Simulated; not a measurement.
# Cs2F6Co, PBE: a self-consistent calculation at fixed positions

Program: an electronic-structure code (development build), plane waves with its own PAW datasets. The cell is strained, with displaced atoms. It was generated, and needn't be a real material.

## Input

Lengths are in Å, energies in eV and positions fractional. Keys for the starting density, mixing and convergence are left out.

```yaml
crystal:
  lattice:
    - [-0.001061, 4.445166, 4.443983]
    - [4.444041, -0.001, 4.443921]
    - [4.444102, 4.445166, -0.001061]
  atoms:
    - { symbol: Cs, position: [0.247329, 0.252886, 0.251109] }
    - { symbol: Cs, position: [0.748172, 0.756881, 0.747979] }
    - { symbol: F, position: [0.8089, 0.19195, 0.190411] }
    - { symbol: F, position: [0.189655, 0.80322, 0.200416] }
    - { symbol: F, position: [0.195798, 0.808267, 0.81162] }
    - { symbol: F, position: [0.81229, 0.19402, 0.803493] }
    - { symbol: F, position: [0.190599, 0.19062, 0.81468] }
    - { symbol: F, position: [0.794813, 0.802944, 0.197297] }
    - { symbol: Co, position: [0.998889, 0.006062, 0.002248] }
kpoints:
  mp_grid: { grid: [4, 4, 4], shift: [0.0, 0.0, 0.0] }
magnetization:
  spin_polarized: false
scf:
  occupations: { method: fermi_dirac }
  lower_state_search: "off"
hamiltonian:
  pseudopotentials: { kind: paw }
  xc: pbe
basis:
  ecutwfc: 420
```

## Result

- Free energy: -21321.2981 eV per cell, -2369.0331 eV per atom (its zero depends on the PAW datasets)
- Energy extrapolated to zero smearing: -21321.1655 eV per cell
- Valence electrons: 77
- k-points at the start of the run: 36
- Spin: not polarised

Electrons near each atom are the smooth valence density's integral over a sphere (radii in Å: Cs 1.40, F 0.96, Co 1.39). The spheres may overlap, only waves up to 11 Å⁻¹ are summed, and the values aren't ionic charges.

| Atom | Electrons |
|---|---|
| Cs 1 | 6.69 |
| Cs 2 | 6.69 |
| F 3 | 6.78 |
| F 4 | 6.74 |
| F 5 | 6.74 |
| F 6 | 6.75 |
| F 7 | 6.77 |
| F 8 | 6.70 |
| Co 9 | 20.33 |

Long-wave Fourier components of the smooth valence density, as the integral over the cell of the density times exp(-iG·r), in electrons:

| h k l | d, Å | Re | Im |
|---|---|---|---|
| 1 0 0 | 5.133 | 28.4 | 0.21 |
| 0 0 1 | 5.133 | 28.3 | -0.49 |
| 0 1 0 | 5.133 | 28.5 | -0.37 |
| 1 1 1 | 5.131 | 28.3 | -0.65 |
| 1 0 1 | 4.446 | 19.4 | -0.27 |
| 0 1 1 | 4.445 | 19.8 | -0.65 |
| 1 1 0 | 4.444 | 19.2 | -1.08 |
| 1 -1 0 | 3.143 | 13.5 | 1.39 |
| 0 1 -1 | 3.143 | 13.1 | -1.13 |
| 1 0 -1 | 3.143 | 13.4 | -0.24 |
| 1 1 2 | 3.143 | 13.6 | -0.49 |
| 2 1 1 | 3.143 | 13.1 | -1.42 |
| 1 2 1 | 3.142 | 13.3 | -1.59 |
| 1 -1 1 | 2.681 | 9.89 | 0.47 |

This state isn't known to be the ground state. Spin polarisation was switched off, and a magnetic state may lie much lower.
